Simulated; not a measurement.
# SSeNa4, PBE: a self-consistent calculation at fixed positions

Program: an electronic-structure code (development build), plane waves with its own PAW datasets. The cell is a crystal's, with a point defect. It was generated, and needn't be a real material.

## Input

Lengths are in Å, energies in eV and positions fractional. Keys for the starting density, mixing and convergence are left out.

```yaml
crystal:
  lattice:
    - [5.574002, 0.00253, 0.005342]
    - [-2.78481, 4.827726, -0.003673]
    - [0.007131, -0.001544, 7.433771]
  atoms:
    - { symbol: S, position: [0.305358, 0.638056, 0.260564] }
    - { symbol: Se, position: [0.693878, 0.353188, 0.73344] }
    - { symbol: Na, position: [0.000557, 0.964747, 0.994043] }
    - { symbol: Na, position: [0.002973, 0.014372, 0.49054] }
    - { symbol: Na, position: [0.629349, 0.338589, 0.218706] }
    - { symbol: Na, position: [0.312056, 0.654231, 0.748143] }
kpoints:
  mp_grid: { grid: [4, 4, 3], shift: [0.0, 0.0, 0.0] }
magnetization:
  spin_polarized: true
scf:
  occupations: { method: fermi_dirac, width: 0.0473 }
hamiltonian:
  pseudopotentials: { kind: paw }
  xc: pbe
total_charge: 1
basis:
  ecutwfc: 420
```

## Result

- Free energy: -12322.1293 eV per cell, -2053.6882 eV per atom (its zero depends on the PAW datasets)
- Energy extrapolated to zero smearing: -12322.1170 eV per cell
- Valence electrons: 57
- k-points at the start of the run: 26
- Spin: collinear
- Total spin moment of the cell: about -1.0 μB

Electrons near each atom are the smooth valence density's integral over a sphere (radii in Å: S 1.32, Se 1.40, Na 1.40). The spheres may overlap, only waves up to 11 Å⁻¹ are summed, and the values aren't ionic charges. The spin moments are the program's own, from other spheres that don't overlap.

| Atom | Electrons | Spin moment, μB |
|---|---|---|
| S 1 | 4.96 | -0.45 |
| Se 2 | 14.72 | -0.33 |
| Na 3 | 8.07 | 0.01 |
| Na 4 | 8.07 | 0.01 |
| Na 5 | 8.11 | 0.00 |
| Na 6 | 8.12 | 0.00 |

Long-wave Fourier components of the smooth valence density, as its integral over the cell times exp(-iG·r), in electrons:

| h k l | d, Å | Re | Im |
|---|---|---|---|
| 0 0 1 | 7.434 | -0.42 | 9.54 |
| 1 0 0 | 4.830 | 0.78 | 6.92 |
| 0 1 0 | 4.829 | -4.65 | -6.67 |
| 1 -1 0 | 4.826 | -0.79 | -9.74 |
| 1 0 1 | 4.053 | -4.09 | -0.82 |
| 1 -1 1 | 4.051 | 1.52 | -10.0 |
| 0 1 -1 | 4.050 | -0.80 | 7.52 |
| 0 1 1 | 4.049 | 0.99 | -3.84 |
| 1 0 -1 | 4.047 | 3.28 | 1.28 |
| 1 -1 -1 | 4.044 | -0.80 | 4.57 |
| 0 0 2 | 3.717 | -15.3 | -3.59 |
| 1 0 2 | 2.948 | 28.4 | -2.23 |
| 1 -1 2 | 2.947 | 20.6 | 9.08 |
| 0 1 -2 | 2.946 | 31.9 | 3.25 |

This state isn't known to be the ground state.
